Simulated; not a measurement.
# N2Si2C3, PBE: a self-consistent calculation at fixed positions

Program: an electronic-structure code (development build), plane waves with its own PAW datasets. The cell is a crystal's, with a point defect. It was generated, and needn't be a real material.

## Input

Lengths are in Å, energies in eV and positions fractional. Keys for the starting density, mixing and convergence are left out.

```yaml
crystal:
  lattice:
    - [-2.202832, -0.058471, 2.165875]
    - [2.278092, -0.07503, 2.241134]
    - [-0.016558, 4.447307, -0.133501]
  atoms:
    - { symbol: "N", position: [0.016603, 0.490707, 0.251249] }
    - { symbol: "N", position: [0.532936, 0.020643, 0.722129] }
    - { symbol: Si, position: [0.080987, 0.993968, 0.945355] }
    - { symbol: Si, position: [0.439192, 0.512317, 0.546952] }
    - { symbol: C, position: [0.996325, 0.493985, 0.767024] }
    - { symbol: C, position: [0.483018, 0.974818, 0.25834] }
    - { symbol: C, position: [0.473286, 0.497121, 0.003756] }
kpoints:
  mp_grid: { grid: [6, 6, 4], shift: [0.5, 0.5, 0.5] }
magnetization:
  spin_polarized: false
scf:
  occupations: { method: fermi_dirac }
  lower_state_search: "off"
hamiltonian:
  pseudopotentials: { kind: paw }
  xc: pbe
basis:
  ecutwfc: 420
```

## Result

- Free energy: -2771.0648 eV per cell, -395.8664 eV per atom (its zero depends on the PAW datasets)
- Energy extrapolated to zero smearing: -2771.0184 eV per cell
- Valence electrons: 30
- k-points at the start of the run: 72
- Spin: not polarised

Electrons near each atom are the smooth valence density's integral over a sphere (radii in Å: N 1.02, Si 1.40, C 1.06). The spheres may overlap, only waves up to 11 Å⁻¹ are summed, and the values aren't ionic charges.

| Atom | Electrons |
|---|---|
| N 1 | 5.01 |
| N 2 | 5.46 |
| Si 3 | 6.47 |
| Si 4 | 6.40 |
| C 5 | 4.65 |
| C 6 | 3.97 |
| C 7 | 4.11 |

Long-wave Fourier components of the smooth valence density, as its integral over the cell times exp(-iG·r), in electrons:

| h k l | d, Å | Re | Im |
|---|---|---|---|
| 0 0 1 | 4.441 | 2.42 | 1.40 |
| 0 1 0 | 3.192 | -2.44 | -0.25 |
| 1 0 0 | 3.087 | -2.22 | -1.35 |
| 0 1 -1 | 2.653 | -1.92 | -1.94 |
| 1 0 -1 | 2.581 | 0.96 | 1.25 |
| 0 1 1 | 2.535 | -0.94 | 1.88 |
| 1 0 1 | 2.491 | -1.02 | -2.21 |
| 1 -1 0 | 2.240 | -6.21 | 0.90 |
| 0 0 2 | 2.221 | -6.11 | -0.34 |
| 1 1 0 | 2.200 | -6.00 | 0.68 |
| 1 1 -1 | 2.020 | 2.40 | -0.01 |
| 1 -1 1 | 2.004 | 1.67 | -0.24 |
| 1 -1 -1 | 1.995 | 1.30 | 0.08 |
| 1 1 1 | 1.926 | 0.51 | -0.14 |

This state isn't known to be the ground state.
